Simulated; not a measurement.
# ReZnSr2O6, r2SCAN +U: a self-consistent calculation at fixed positions

Program: an electronic-structure code (development build), plane waves with its own PAW datasets. The cell is a known structure type with other elements put in, at an estimated volume. It was generated, and needn't be a real material.

## Input

Lengths are in Å, energies in eV and positions fractional. Keys for the starting density, mixing and convergence are left out.

```yaml
crystal:
  lattice:
    - [0.0, 4.03125143, 4.03125143]
    - [4.03125143, 0.0, 4.03125143]
    - [4.03125143, 4.03125143, 0.0]
  symmetry: { detect: false, time_reversal: true }
  atoms:
    - { symbol: Re, position: [0.0, 0.0, 0.0], spin: 1.0 }
    - { symbol: Zn, position: [0.5, 0.5, 0.5] }
    - { symbol: Sr, position: [0.25, 0.25, 0.25] }
    - { symbol: Sr, position: [0.75, 0.75, 0.75] }
    - { symbol: O, position: [0.762945643, 0.237054357, 0.237054357] }
    - { symbol: O, position: [0.237054357, 0.762945643, 0.762945643] }
    - { symbol: O, position: [0.237054357, 0.762945643, 0.237054357] }
    - { symbol: O, position: [0.762945643, 0.237054357, 0.762945643] }
    - { symbol: O, position: [0.237054357, 0.237054357, 0.762945643] }
    - { symbol: O, position: [0.762945643, 0.762945643, 0.237054357] }
kpoints:
  mp_grid: { grid: [4, 4, 4], shift: [0.0, 0.0, 0.0] }
magnetization:
  spin_polarized: true
scf:
  occupations: { method: fermi_dirac, width: 0.0769 }
hamiltonian:
  pseudopotentials: { kind: paw }
  xc: r2scan
  hubbard:
    projectors: all-electron-ortho-atomic
    sites: [{ species: Re, l: d, u_eff: 1.02 }]
basis:
  ecutwfc: 500
```

## Result

- Free energy: -24735.2188 eV per cell, -2473.5219 eV per atom (its zero depends on the PAW datasets)
- Energy extrapolated to zero smearing: -24735.2035 eV per cell
- Valence electrons: 83
- k-points at the start of the run: 36
- Spin: collinear
- Total spin moment of the cell: about 1.0 μB

Electrons near each atom are the smooth valence density's integral over a sphere (radii in Å: Re 1.40, Zn 1.40, Sr 1.40, O 0.95). The spheres may overlap, only waves up to 11 Å⁻¹ are summed, and the values aren't ionic charges. The spin moments are the program's own, from other spheres that don't overlap.

| Atom | Electrons | Spin moment, μB |
|---|---|---|
| Re 1 | 14.71 | 0.47 |
| Zn 2 | 11.39 | 0.00 |
| Sr 3 | 7.95 | 0.01 |
| Sr 4 | 7.95 | 0.01 |
| O 5 | 5.77 | 0.02 |
| O 6 | 5.77 | 0.02 |
| O 7 | 5.77 | 0.02 |
| O 8 | 5.77 | 0.02 |
| O 9 | 5.77 | 0.02 |
| O 10 | 5.77 | 0.02 |

Eigenvalues of the Hubbard occupation matrices (spin up; spin down):

- Re 1 5d: 0.43 0.43 0.49 0.49 0.88; 0.35 0.38 0.38 0.42 0.42

Long-wave Fourier components of the smooth valence density, as its integral over the cell times exp(-iG·r), in electrons:

| h k l | d, Å | Re | Im |
|---|---|---|---|
| 0 0 1 | 4.655 | 3.71 | 0.00 |
| 0 1 0 | 4.655 | 3.71 | 0.00 |
| 1 0 0 | 4.655 | 3.71 | 0.00 |
| 1 1 1 | 4.655 | 3.70 | 0.00 |
| 0 1 1 | 4.031 | 18.0 | 0.00 |
| 1 0 1 | 4.031 | 18.0 | 0.00 |
| 1 1 0 | 4.031 | 18.0 | 0.00 |
| 0 1 -1 | 2.850 | 15.9 | 0.00 |
| 1 0 -1 | 2.850 | 15.9 | 0.00 |
| 1 1 2 | 2.850 | 15.8 | 0.00 |
| 1 2 1 | 2.850 | 15.8 | 0.00 |
| 1 -1 0 | 2.850 | 15.9 | 0.00 |
| 2 1 1 | 2.850 | 15.8 | 0.00 |
| 0 1 2 | 2.431 | -1.86 | 0.00 |

This state isn't known to be the ground state.
